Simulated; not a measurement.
# DyAg2In, r2SCAN: a self-consistent calculation at fixed positions

Program: an electronic-structure code (development build), plane waves with its own PAW datasets. The cell matches entry 1509789 of the Crystallography Open Database, at 1.060 times its volume per atom.

## Input

Lengths are in Å, energies in eV and positions fractional. Keys for the starting density, mixing and convergence are left out.

```yaml
crystal:
  lattice:
    - [0.0, 3.502225, 3.502225]
    - [3.502225, 0.0, 3.502225]
    - [3.502225, 3.502225, 0.0]
  atoms:
    - { symbol: Dy, position: [0.0, 0.0, 0.0] }
    - { symbol: Ag, position: [0.25, 0.25, 0.25] }
    - { symbol: Ag, position: [0.75, 0.75, 0.75] }
    - { symbol: In, position: [0.5, 0.5, 0.5] }
kpoints:
  mp_grid: { grid: [5, 5, 5], shift: [0.0, 0.0, 0.0] }
magnetization:
  spin_polarized: false
scf:
  occupations: { method: fermi_dirac, width: 0.1051 }
  lower_state_search: standard
hamiltonian:
  pseudopotentials: { kind: paw }
  xc: r2scan
basis:
  ecutwfc: 500
```

## Result

- Free energy: -31434.6830 eV per cell, -7858.6708 eV per atom (its zero depends on the PAW datasets)
- Energy extrapolated to zero smearing: -31434.4879 eV per cell
- Valence electrons: 71
- k-points at the start of the run: 63 (the crystal's symmetry wasn't imposed)
- Spin: not polarised

Electrons near each atom are the smooth valence density's integral over a sphere (radii in Å: Dy 1.40, Ag 1.40, In 1.40). The spheres may overlap, only waves up to 11 Å⁻¹ are summed, and the values aren't ionic charges.

| Atom | Electrons |
|---|---|
| Dy 1 | 17.83 |
| Ag 2 | 18.11 |
| Ag 3 | 18.11 |
| In 4 | 11.45 |

Long-wave Fourier components of the smooth valence density, as its integral over the cell times exp(-iG·r), in electrons:

| h k l | d, Å | Re | Im |
|---|---|---|---|
| 0 0 1 | 4.044 | 5.61 | 0.00 |
| 0 1 0 | 4.044 | 5.61 | 0.00 |
| 1 0 0 | 4.044 | 5.61 | 0.00 |
| 1 1 1 | 4.044 | 5.61 | 0.00 |
| 0 1 1 | 3.502 | -5.47 | 0.00 |
| 1 0 1 | 3.502 | -5.47 | 0.00 |
| 1 1 0 | 3.502 | -5.47 | 0.00 |
| 0 1 -1 | 2.476 | 38.4 | 0.00 |
| 1 0 -1 | 2.476 | 38.4 | 0.00 |
| 1 1 2 | 2.476 | 38.4 | 0.00 |
| 1 2 1 | 2.476 | 38.4 | 0.00 |
| 1 -1 0 | 2.476 | 38.4 | 0.00 |
| 2 1 1 | 2.476 | 38.4 | 0.00 |
| 0 1 2 | 2.112 | 4.16 | 0.00 |

This state isn't known to be the ground state.
